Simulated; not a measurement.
# Ru2O6Bi2, PBEsol +U: a self-consistent calculation at fixed positions

Program: an electronic-structure code (development build), plane waves with its own PAW datasets. The cell is a known structure type with other elements put in, at an estimated volume. It was generated, and needn't be a real material.

## Input

Lengths are in Å, energies in eV and positions fractional. Keys for the starting density, mixing and convergence are left out.

```yaml
crystal:
  lattice:
    - [4.09072507, 0.0, 0.0]
    - [0.0, 4.09072507, 0.0]
    - [0.0, 0.0, 8.18145014]
  atoms:
    - { symbol: Ru, position: [0.0, 0.0, 0.0], spin: 5.0 }
    - { symbol: Ru, position: [0.0, 0.0, 0.5], spin: 5.0 }
    - { symbol: O, position: [0.5, 0.0, 0.0] }
    - { symbol: O, position: [0.5, 0.0, 0.5] }
    - { symbol: O, position: [0.0, 0.5, 0.0] }
    - { symbol: O, position: [0.0, 0.5, 0.5] }
    - { symbol: O, position: [0.0, 0.0, 0.25] }
    - { symbol: O, position: [0.0, 0.0, 0.75] }
    - { symbol: Bi, position: [0.5, 0.5, 0.25] }
    - { symbol: Bi, position: [0.5, 0.5, 0.75] }
kpoints:
  mp_grid: { grid: [5, 5, 3], shift: [0.0, 0.0, 0.0] }
magnetization:
  spin_polarized: true
scf:
  occupations: { method: gaussian, width: 0.0983 }
hamiltonian:
  pseudopotentials: { kind: paw }
  xc: pbesol
  hubbard:
    projectors: all-electron-ortho-atomic
    sites: [{ species: Ru, l: d, u_eff: 3.26 }]
basis:
  ecutwfc: 420
```

## Result

- Free energy: -39468.2827 eV per cell, -3946.8283 eV per atom (its zero depends on the PAW datasets)
- Energy extrapolated to zero smearing: -39468.2804 eV per cell
- Valence electrons: 98
- k-points at the start of the run: 38 (the crystal's symmetry wasn't imposed)
- Spin: collinear
- Total spin moment of the cell: about 2.0 μB

Electrons near each atom are the smooth valence density's integral over a sphere (radii in Å: Ru 1.40, O 0.95, Bi 1.40). The spheres may overlap, only waves up to 11 Å⁻¹ are summed, and the values aren't ionic charges. The spin moments are the program's own, from other spheres that don't overlap.

| Atom | Electrons | Spin moment, μB |
|---|---|---|
| Ru 1 | 15.41 | 0.63 |
| Ru 2 | 15.41 | 0.63 |
| O 3 | 5.58 | 0.03 |
| O 4 | 5.58 | 0.03 |
| O 5 | 5.58 | 0.03 |
| O 6 | 5.58 | 0.03 |
| O 7 | 5.58 | 0.07 |
| O 8 | 5.58 | 0.07 |
| Bi 9 | 12.33 | 0.01 |
| Bi 10 | 12.33 | 0.01 |

Long-wave Fourier components of the smooth valence density, as its integral over the cell times exp(-iG·r), in electrons:

| h k l | d, Å | Re | Im |
|---|---|---|---|
| 0 0 2 | 4.091 | 13.9 | 0.00 |
| 0 1 0 | 4.091 | 13.8 | 0.00 |
| 1 0 0 | 4.091 | 13.8 | 0.00 |
| 0 1 2 | 2.893 | 24.7 | 0.00 |
| 0 1 -2 | 2.893 | 24.7 | 0.00 |
| 1 0 2 | 2.893 | 24.7 | 0.00 |
| 1 0 -2 | 2.893 | 24.7 | 0.00 |
| 1 1 0 | 2.893 | 24.6 | 0.00 |
| 1 -1 0 | 2.893 | 24.6 | 0.00 |
| 1 1 1 | 2.727 | -0.11 | 0.00 |
| 1 1 -1 | 2.727 | -0.11 | 0.00 |
| 1 -1 1 | 2.727 | 0.11 | 0.00 |
| 1 -1 -1 | 2.727 | 0.11 | 0.00 |
| 1 1 2 | 2.362 | -18.6 | 0.00 |

This state isn't known to be the ground state.
